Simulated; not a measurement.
# Si2NaPd2, ωPBEh: a self-consistent calculation at fixed positions

Program: an electronic-structure code (development build), plane waves with its own PAW datasets. The cell is a known structure type with other elements put in, at an estimated volume. It was generated, and needn't be a real material.

## Input

Lengths are in Å, energies in eV and positions fractional. Keys for the starting density, mixing and convergence are left out.

```yaml
crystal:
  lattice:
    - [0.0, 4.052889, 0.0]
    - [4.052889, 0.0, 0.0]
    - [2.026444, 2.026444, -4.876342]
  atoms:
    - { symbol: Si, position: [0.39, 0.39, 0.22], spin: 0.0 }
    - { symbol: Si, position: [0.61, 0.61, 0.78], spin: 0.0 }
    - { symbol: Na, position: [0.0, 0.0, 0.0], spin: 0.0 }
    - { symbol: Pd, position: [0.75, 0.25, 0.5], spin: 1.0 }
    - { symbol: Pd, position: [0.25, 0.75, 0.5], spin: 1.0 }
kpoints:
  mp_grid: { grid: [3, 3, 2], shift: [0, 0, 0] }
magnetization:
  spin_polarized: true
scf:
  occupations: { method: fermi_dirac }
hamiltonian:
  pseudopotentials: { kind: paw }
  xc: wpbeh
basis:
  ecutwfc: 420
```

## Result

The hybrid ran on the mesh above. Its free energy and density were then corrected to a 5×5×4 mesh, by adding the change that a PBE run showed between the two meshes.

- Free energy: -16708.9403 eV per cell, -3341.7881 eV per atom (its zero depends on the PAW datasets)
- Valence electrons: 53
- k-points at the start of the run: 8
- Spin: collinear, with every site's spin moment under 0.01 μB

Electrons near each atom are the smooth valence density's integral over a sphere (radii in Å: Si 1.40, Na 1.40, Pd 1.40). The spheres may overlap, only waves up to 11 Å⁻¹ are summed, and the values aren't ionic charges.

| Atom | Electrons |
|---|---|
| Si 1 | 3.78 |
| Si 2 | 3.78 |
| Na 3 | 8.42 |
| Pd 4 | 17.58 |
| Pd 5 | 17.58 |

Long-wave Fourier components of the smooth valence density, as its integral over the cell times exp(-iG·r), in electrons:

| h k l | d, Å | Re | Im |
|---|---|---|---|
| 0 0 1 | 4.876 | -21.5 | 0.00 |
| 0 1 0 | 3.743 | 4.53 | 0.00 |
| 0 1 1 | 3.743 | 4.53 | 0.00 |
| 1 0 0 | 3.743 | 4.53 | 0.00 |
| 1 0 1 | 3.743 | 4.53 | 0.00 |
| 1 1 1 | 2.866 | -14.1 | 0.00 |
| 1 -1 0 | 2.866 | -14.1 | 0.00 |
| 0 1 2 | 2.536 | 6.60 | 0.00 |
| 0 1 -1 | 2.536 | 6.61 | 0.00 |
| 1 0 2 | 2.536 | 6.60 | 0.00 |
| 1 0 -1 | 2.536 | 6.61 | 0.00 |
| 1 1 0 | 2.471 | 25.7 | 0.00 |
| 1 1 2 | 2.471 | 25.7 | 0.00 |
| 1 -1 1 | 2.471 | 25.7 | 0.00 |

This state isn't known to be the ground state.
